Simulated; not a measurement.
# Si2Cl2I4H4, PBE: a self-consistent calculation at fixed positions

Program: an electronic-structure code (development build), plane waves with its own PAW datasets. The cell is a known structure type with other elements put in, then strained and with its atoms displaced. It was generated, and needn't be a real material.

## Input

Lengths are in Å, energies in eV and positions fractional. Keys for the starting density, mixing and convergence are left out.

```yaml
crystal:
  lattice:
    - [7.366375, 0.004502, 0.006852]
    - [0.002714, 4.425362, 0.005012]
    - [-2.756616, 0.006752, 7.485521]
  atoms:
    - { symbol: Si, position: [0.300261, 0.255432, 0.120405] }
    - { symbol: Si, position: [0.705697, 0.755468, 0.869222] }
    - { symbol: Cl, position: [0.23658, 0.749098, 0.439473] }
    - { symbol: Cl, position: [0.750224, 0.236211, 0.559997] }
    - { symbol: I, position: [0.105174, 0.738891, 0.915714] }
    - { symbol: I, position: [0.901195, 0.260261, 0.088282] }
    - { symbol: H, position: [0.116526, 0.750704, 0.768007] }
    - { symbol: H, position: [0.885191, 0.254779, 0.232765] }
    - { symbol: I, position: [0.561813, 0.757539, 0.159359] }
    - { symbol: I, position: [0.435939, 0.244239, 0.843841] }
    - { symbol: H, position: [0.683621, 0.747448, 0.302629] }
    - { symbol: H, position: [0.306166, 0.252429, 0.695415] }
kpoints:
  mp_grid: { grid: [3, 4, 3], shift: [0.5, 0.0, 0.5] }
magnetization:
  spin_polarized: false
scf:
  occupations: { method: fermi_dirac }
  lower_state_search: "off"
hamiltonian:
  pseudopotentials: { kind: paw }
  xc: pbe
basis:
  ecutwfc: 420
```

## Result

- Free energy: -33522.5442 eV per cell, -2793.5453 eV per atom (its zero depends on the PAW datasets)
- Energy extrapolated to zero smearing: -33522.4564 eV per cell
- Valence electrons: 94
- k-points at the start of the run: 19
- Spin: not polarised

Electrons near each atom are the smooth valence density's integral over a sphere (radii in Å: Si 1.40, Cl 1.28, I 1.40, H 0.66). The spheres may overlap, only waves up to 11 Å⁻¹ are summed, and the values aren't ionic charges.

| Atom | Electrons |
|---|---|
| Si 1 | 3.04 |
| Si 2 | 2.94 |
| Cl 3 | 6.13 |
| Cl 4 | 6.12 |
| I 5 | 15.66 |
| I 6 | 15.66 |
| H 7 | 1.14 |
| H 8 | 1.17 |
| I 9 | 15.68 |
| I 10 | 15.63 |
| H 11 | 1.19 |
| H 12 | 1.08 |

Long-wave Fourier components of the smooth valence density, as its integral over the cell times exp(-iG·r), in electrons:

| h k l | d, Å | Re | Im |
|---|---|---|---|
| 0 0 1 | 7.488 | 35.1 | -0.39 |
| 1 0 0 | 6.915 | -4.27 | -0.66 |
| 1 0 -1 | 6.270 | -8.64 | -0.49 |
| 0 1 0 | 4.425 | -0.29 | 0.01 |
| 1 0 1 | 4.383 | 15.5 | -0.99 |
| 1 0 -2 | 3.904 | -6.36 | -0.51 |
| 0 1 1 | 3.813 | 7.50 | -0.02 |
| 0 1 -1 | 3.806 | -9.84 | -0.27 |
| 0 0 2 | 3.744 | 6.16 | -0.08 |
| 1 1 0 | 3.731 | 8.43 | 0.65 |
| 1 -1 0 | 3.724 | -12.8 | 0.58 |
| 2 0 -1 | 3.655 | 22.3 | 1.71 |
| 1 -1 -1 | 3.616 | -26.5 | -0.21 |
| 1 1 -1 | 3.615 | 24.0 | -0.46 |

This state isn't known to be the ground state.
